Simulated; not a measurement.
# Sb2Au2K4, r2SCAN: a self-consistent calculation at fixed positions

Program: an electronic-structure code (development build), plane waves with its own PAW datasets. The cell is a known structure type with other elements put in, at an estimated volume. It was generated, and needn't be a real material.

## Input

Lengths are in Å, energies in eV and positions fractional. Keys for the starting density, mixing and convergence are left out.

```yaml
crystal:
  lattice:
    - [5.103822, 4.159403, 0.0]
    - [5.103822, -4.159403, 0.0]
    - [0.0, 0.0, -6.425568]
  atoms:
    - { symbol: Sb, position: [0.2076, 0.7924, 0.75] }
    - { symbol: Sb, position: [0.7924, 0.2076, 0.25] }
    - { symbol: Au, position: [0.5, 0.5, 0.0] }
    - { symbol: Au, position: [0.5, 0.5, 0.5] }
    - { symbol: K, position: [0.6614, 0.9836, 0.75] }
    - { symbol: K, position: [0.3386, 0.0164, 0.25] }
    - { symbol: K, position: [0.9836, 0.6614, 0.25] }
    - { symbol: K, position: [0.0164, 0.3386, 0.75] }
kpoints:
  mp_grid: { grid: [3, 3, 3], shift: [0.5, 0.5, 0.0] }
magnetization:
  spin_polarized: false
scf:
  occupations: { method: cold, width: 0.0184 }
  lower_state_search: "off"
hamiltonian:
  pseudopotentials: { kind: paw }
  xc: r2scan
basis:
  ecutwfc: 500
```

## Result

- Free energy: -45499.4752 eV per cell, -5687.4344 eV per atom (its zero depends on the PAW datasets)
- Energy extrapolated to zero smearing: -45499.4752 eV per cell
- Valence electrons: 104
- k-points at the start of the run: 8
- Spin: not polarised

Electrons near each atom are the smooth valence density's integral over a sphere (radii in Å: Sb 1.40, Au 1.40, K 1.40). The spheres may overlap, only waves up to 11 Å⁻¹ are summed, and the values aren't ionic charges.

| Atom | Electrons |
|---|---|
| Sb 1 | 13.10 |
| Sb 2 | 13.10 |
| Au 3 | 17.72 |
| Au 4 | 17.72 |
| K 5 | 7.84 |
| K 6 | 7.84 |
| K 7 | 7.84 |
| K 8 | 7.84 |

Long-wave Fourier components of the smooth valence density, as its integral over the cell times exp(-iG·r), in electrons:

| h k l | d, Å | Re | Im |
|---|---|---|---|
| 0 1 0 | 6.449 | -20.0 | 0.00 |
| 1 0 0 | 6.449 | -20.0 | 0.00 |
| 1 1 0 | 5.104 | 39.5 | 0.00 |
| 0 1 1 | 4.552 | -12.8 | 0.00 |
| 0 1 -1 | 4.552 | 12.8 | 0.00 |
| 1 0 1 | 4.552 | 12.8 | 0.00 |
| 1 0 -1 | 4.552 | -12.8 | 0.00 |
| 1 -1 0 | 4.159 | -1.23 | 0.00 |
| 1 -1 1 | 3.492 | -10.1 | 0.00 |
| 1 -1 -1 | 3.492 | 10.1 | 0.00 |
| 0 2 0 | 3.224 | 14.6 | 0.00 |
| 2 0 0 | 3.224 | 14.6 | 0.00 |
| 0 0 2 | 3.213 | -15.3 | 0.00 |
| 1 2 0 | 3.149 | -30.6 | 0.00 |

This state isn't known to be the ground state.
